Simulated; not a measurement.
# Nd2Sn6, PBE: a self-consistent calculation at fixed positions

Program: an electronic-structure code (development build), plane waves with its own PAW datasets. The cell is disordered. It was generated, and needn't be a real material.

## Input

Lengths are in Å, energies in eV and positions fractional. Keys for the starting density, mixing and convergence are left out.

```yaml
crystal:
  lattice:
    - [6.75847, 0.509242, 0.661421]
    - [0.294128, 5.676223, -1.22435]
    - [0.790642, -0.11187, 6.294024]
  atoms:
    - { symbol: Nd, position: [0.005485, 0.469273, 0.094252] }
    - { symbol: Nd, position: [0.44972, 0.466662, 0.518809] }
    - { symbol: Sn, position: [0.210434, 0.910948, 0.938715] }
    - { symbol: Sn, position: [0.855055, 0.861183, 0.762237] }
    - { symbol: Sn, position: [0.233316, 0.937689, 0.401878] }
    - { symbol: Sn, position: [0.666254, 0.917921, 0.407034] }
    - { symbol: Sn, position: [0.555162, 0.645378, 0.021656] }
    - { symbol: Sn, position: [0.912831, 0.346007, 0.595948] }
kpoints:
  mp_grid: { grid: [3, 3, 3], shift: [0.5, 0.5, 0.5] }
magnetization:
  spin_polarized: false
scf:
  occupations: { method: fermi_dirac }
  lower_state_search: "off"
hamiltonian:
  pseudopotentials: { kind: paw }
  xc: pbe
basis:
  ecutwfc: 420
```

## Result

- Free energy: -50804.9036 eV per cell, -6350.6130 eV per atom (its zero depends on the PAW datasets)
- Energy extrapolated to zero smearing: -50804.2407 eV per cell
- Valence electrons: 112
- k-points at the start of the run: 14
- Spin: not polarised

Electrons near each atom are the smooth valence density's integral over a sphere (radii in Å: Nd 1.40, Sn 1.40). The spheres may overlap, only waves up to 11 Å⁻¹ are summed, and the values aren't ionic charges.

| Atom | Electrons |
|---|---|
| Nd 1 | 11.52 |
| Nd 2 | 11.53 |
| Sn 3 | 12.34 |
| Sn 4 | 12.26 |
| Sn 5 | 12.31 |
| Sn 6 | 12.33 |
| Sn 7 | 12.34 |
| Sn 8 | 12.30 |

Long-wave Fourier components of the smooth valence density, as the integral over the cell of the density times exp(-iG·r), in electrons:

| h k l | d, Å | Re | Im |
|---|---|---|---|
| 1 0 0 | 6.561 | 5.14 | 2.76 |
| 0 0 1 | 5.995 | -7.54 | 3.14 |
| 0 1 0 | 5.600 | 3.39 | 20.7 |
| 1 0 1 | 5.102 | -1.70 | 3.71 |
| 0 1 -1 | 4.723 | -7.34 | 13.5 |
| 1 1 0 | 4.638 | 2.91 | -18.8 |
| 1 0 -1 | 3.962 | 12.6 | -15.4 |
| 1 -1 0 | 3.961 | 3.35 | 3.49 |
| 1 -1 1 | 3.951 | 3.18 | 3.08 |
| 1 1 -1 | 3.724 | 4.99 | -16.1 |
| 0 1 1 | 3.662 | -5.75 | 13.3 |
| 1 1 1 | 3.615 | -6.77 | -1.61 |
| 2 0 0 | 3.280 | 1.10 | 0.78 |
| 2 0 1 | 3.237 | -11.0 | -11.5 |

This state isn't known to be the ground state. Spin polarisation was switched off, and a magnetic state may lie much lower.
